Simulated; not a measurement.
# Li2CuAu2, PBE: a self-consistent calculation at fixed positions

Program: an electronic-structure code (development build), plane waves with its own PAW datasets. The cell is a known structure type with other elements put in, then strained and with its atoms displaced. It was generated, and needn't be a real material.

## Input

Lengths are in Å, energies in eV and positions fractional. Keys for the starting density, mixing and convergence are left out.

```yaml
crystal:
  lattice:
    - [0.00033, 3.285874, -0.001136]
    - [4.204492, 0.000423, -0.001219]
    - [2.103975, 1.645011, -5.392513]
  atoms:
    - { symbol: Li, position: [0.284925, 0.822724, 0.422607] }
    - { symbol: Li, position: [0.734333, 0.185357, 0.565975] }
    - { symbol: Cu, position: [0.957263, 0.484801, 0.99325] }
    - { symbol: Au, position: [0.310072, 0.382458, 0.288521] }
    - { symbol: Au, position: [0.683081, 0.650553, 0.693398] }
kpoints:
  mp_grid: { grid: [6, 5, 4], shift: [0.5, 0.5, 0.0] }
magnetization:
  spin_polarized: false
scf:
  occupations: { method: methfessel_paxton, width: 0.0128 }
  lower_state_search: "off"
hamiltonian:
  pseudopotentials: { kind: paw }
  xc: pbe
basis:
  ecutwfc: 420
```

## Result

- Free energy: -33329.8801 eV per cell, -6665.9760 eV per atom (its zero depends on the PAW datasets)
- Energy extrapolated to zero smearing: -33329.8801 eV per cell
- Valence electrons: 63
- k-points at the start of the run: 60
- Spin: not polarised

Electrons near each atom are the smooth valence density's integral over a sphere (radii in Å: Li 1.40, Cu 1.40, Au 1.40). The spheres may overlap, only waves up to 11 Å⁻¹ are summed, and the values aren't ionic charges.

| Atom | Electrons |
|---|---|
| Li 1 | 4.33 |
| Li 2 | 4.45 |
| Cu 3 | 19.38 |
| Au 4 | 18.19 |
| Au 5 | 18.29 |

Long-wave Fourier components of the smooth valence density, as its integral over the cell times exp(-iG·r), in electrons:

| h k l | d, Å | Re | Im |
|---|---|---|---|
| 0 0 1 | 5.391 | 3.27 | 0.03 |
| 0 1 1 | 3.918 | -30.5 | -1.52 |
| 0 1 0 | 3.917 | -32.9 | 0.38 |
| 1 0 1 | 3.144 | -5.56 | 3.13 |
| 1 0 0 | 3.143 | 4.36 | 3.78 |
| 0 1 2 | 2.733 | 5.54 | -2.36 |
| 0 1 -1 | 2.731 | 2.69 | -3.69 |
| 0 0 2 | 2.696 | -1.26 | -0.64 |
| 1 1 1 | 2.589 | 4.17 | -5.70 |
| 1 -1 0 | 2.589 | 2.36 | 0.14 |
| 1 0 2 | 2.426 | 30.0 | 6.63 |
| 1 0 -1 | 2.424 | 33.0 | 2.08 |
| 1 1 2 | 2.335 | -11.0 | -5.64 |
| 1 -1 1 | 2.334 | -9.47 | -2.64 |

This state isn't known to be the ground state.
